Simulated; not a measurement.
# Pt2V2, a composed functional: a self-consistent calculation at fixed positions

Program: an electronic-structure code (development build), plane waves with its own PAW datasets. The cell matches entry 1538690 of the Crystallography Open Database, at 1.018 times its volume per atom.

## Input

Lengths are in Å, energies in eV and positions fractional. Keys for the starting density, mixing and convergence are left out.

```yaml
crystal:
  lattice:
    - [3.83250744, 0.0, 0.0]
    - [0.0, 3.83250744, 0.0]
    - [0.0, 0.0, 3.90292096]
  atoms:
    - { symbol: Pt, position: [0.0, 0.0, 0.0] }
    - { symbol: Pt, position: [0.5, 0.5, 0.0] }
    - { symbol: V, position: [0.0, 0.5, 0.5] }
    - { symbol: V, position: [0.5, 0.0, 0.5] }
kpoints:
  mp_grid: { grid: [5, 5, 5], shift: [0.5, 0.5, 0.5] }
magnetization:
  spin_polarized: false
scf:
  occupations: { method: fermi_dirac }
  lower_state_search: "off"
hamiltonian:
  pseudopotentials: { kind: paw }
  xc: { exchange: { rpw86: 0.61, slater: 0.39 }, correlation: pbesol }
basis:
  ecutwfc: 420
```

## Result

- Free energy: -30686.8878 eV per cell, -7671.7219 eV per atom (its zero depends on the PAW datasets)
- Energy extrapolated to zero smearing: -30686.8246 eV per cell
- Valence electrons: 62
- k-points at the start of the run: 18
- Spin: not polarised

Electrons near each atom are the smooth valence density's integral over a sphere (radii in Å: Pt 1.40, V 1.40). The spheres may overlap, only waves up to 11 Å⁻¹ are summed, and the values aren't ionic charges.

| Atom | Electrons |
|---|---|
| Pt 1 | 17.21 |
| Pt 2 | 17.21 |
| V 3 | 12.35 |
| V 4 | 12.35 |

Long-wave Fourier components of the smooth valence density, as its integral over the cell times exp(-iG·r), in electrons:

| h k l | d, Å | Re | Im |
|---|---|---|---|
| 0 0 1 | 3.903 | 6.69 | 0.00 |
| 1 1 0 | 2.710 | 4.19 | 0.00 |
| 1 -1 0 | 2.710 | 4.19 | 0.00 |
| 1 1 1 | 2.226 | 27.8 | 0.00 |
| 1 1 -1 | 2.226 | 27.8 | 0.00 |
| 1 -1 1 | 2.226 | 27.8 | 0.00 |
| 1 -1 -1 | 2.226 | 27.8 | 0.00 |
| 0 0 2 | 1.952 | 23.1 | 0.00 |
| 0 2 0 | 1.916 | 22.4 | 0.00 |
| 2 0 0 | 1.916 | 22.4 | 0.00 |
| 0 2 1 | 1.720 | 0.11 | 0.00 |
| 0 2 -1 | 1.720 | 0.11 | 0.00 |
| 2 0 1 | 1.720 | 0.11 | 0.00 |
| 2 0 -1 | 1.720 | 0.11 | 0.00 |

This state isn't known to be the ground state.
